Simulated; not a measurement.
# Bi2O4ClEu, a composed functional: a self-consistent calculation at fixed positions

Program: an electronic-structure code (development build), plane waves with its own PAW datasets. The cell is strained, with displaced atoms. It was generated, and needn't be a real material.

## Input

Lengths are in Å, energies in eV and positions fractional. Keys for the starting density, mixing and convergence are left out.

```yaml
crystal:
  lattice:
    - [3.819447, -0.027362, -0.0233]
    - [-0.027362, 3.812564, -0.020712]
    - [-0.053634, -0.047675, 8.756687]
  atoms:
    - { symbol: Bi, position: [0.511491, 0.508183, 0.714598] }
    - { symbol: Bi, position: [0.462999, 0.500466, 0.279692] }
    - { symbol: O, position: [0.47745, 0.987926, 0.843235] }
    - { symbol: O, position: [0.999488, 0.485259, 0.838002] }
    - { symbol: O, position: [0.487053, 0.024683, 0.167697] }
    - { symbol: O, position: [0.001518, 0.486618, 0.154448] }
    - { symbol: Cl, position: [0.001916, 0.009215, 0.505021] }
    - { symbol: Eu, position: [0.005371, 0.020404, 0.986077] }
kpoints:
  mp_grid: { grid: [5, 5, 2], shift: [0.5, 0.5, 0.0] }
magnetization:
  spin_polarized: false
scf:
  occupations: { method: fermi_dirac }
  lower_state_search: "off"
hamiltonian:
  pseudopotentials: { kind: paw }
  xc: { exchange: pbe, correlation: pbe }
basis:
  ecutwfc: 420
```

## Result

- Free energy: -36906.7696 eV per cell, -4613.3462 eV per atom (its zero depends on the PAW datasets)
- Energy extrapolated to zero smearing: -36906.4205 eV per cell
- Valence electrons: 78
- k-points at the start of the run: 26
- Spin: not polarised

Electrons near each atom are the smooth valence density's integral over a sphere (radii in Å: Bi 1.40, O 0.95, Cl 1.28, Eu 1.40). The spheres may overlap, only waves up to 11 Å⁻¹ are summed, and the values aren't ionic charges.

| Atom | Electrons |
|---|---|
| Bi 1 | 12.81 |
| Bi 2 | 12.93 |
| O 3 | 5.75 |
| O 4 | 5.76 |
| O 5 | 5.74 |
| O 6 | 5.73 |
| Cl 7 | 6.21 |
| Eu 8 | 14.95 |

Long-wave Fourier components of the smooth valence density, as the integral over the cell of the density times exp(-iG·r), in electrons:

| h k l | d, Å | Re | Im |
|---|---|---|---|
| 0 0 1 | 8.756 | 16.0 | 1.36 |
| 0 0 2 | 4.378 | -11.1 | 1.27 |
| 1 0 0 | 3.819 | -2.71 | -3.13 |
| 0 1 0 | 3.812 | -3.16 | -2.52 |
| 1 0 -1 | 3.516 | 13.1 | -1.98 |
| 0 1 -1 | 3.509 | 11.3 | -2.80 |
| 1 0 1 | 3.485 | 8.18 | 0.62 |
| 0 1 1 | 3.481 | 8.90 | -1.00 |
| 0 0 3 | 2.919 | -3.06 | 3.52 |
| 1 0 -2 | 2.896 | 25.4 | -0.32 |
| 0 1 -2 | 2.891 | 26.4 | -3.53 |
| 1 0 2 | 2.860 | 27.3 | 2.69 |
| 0 1 2 | 2.859 | 24.9 | 1.14 |
| 1 -1 0 | 2.718 | 8.83 | 1.96 |

This state isn't known to be the ground state. Spin polarisation was switched off, and a magnetic state may lie much lower.
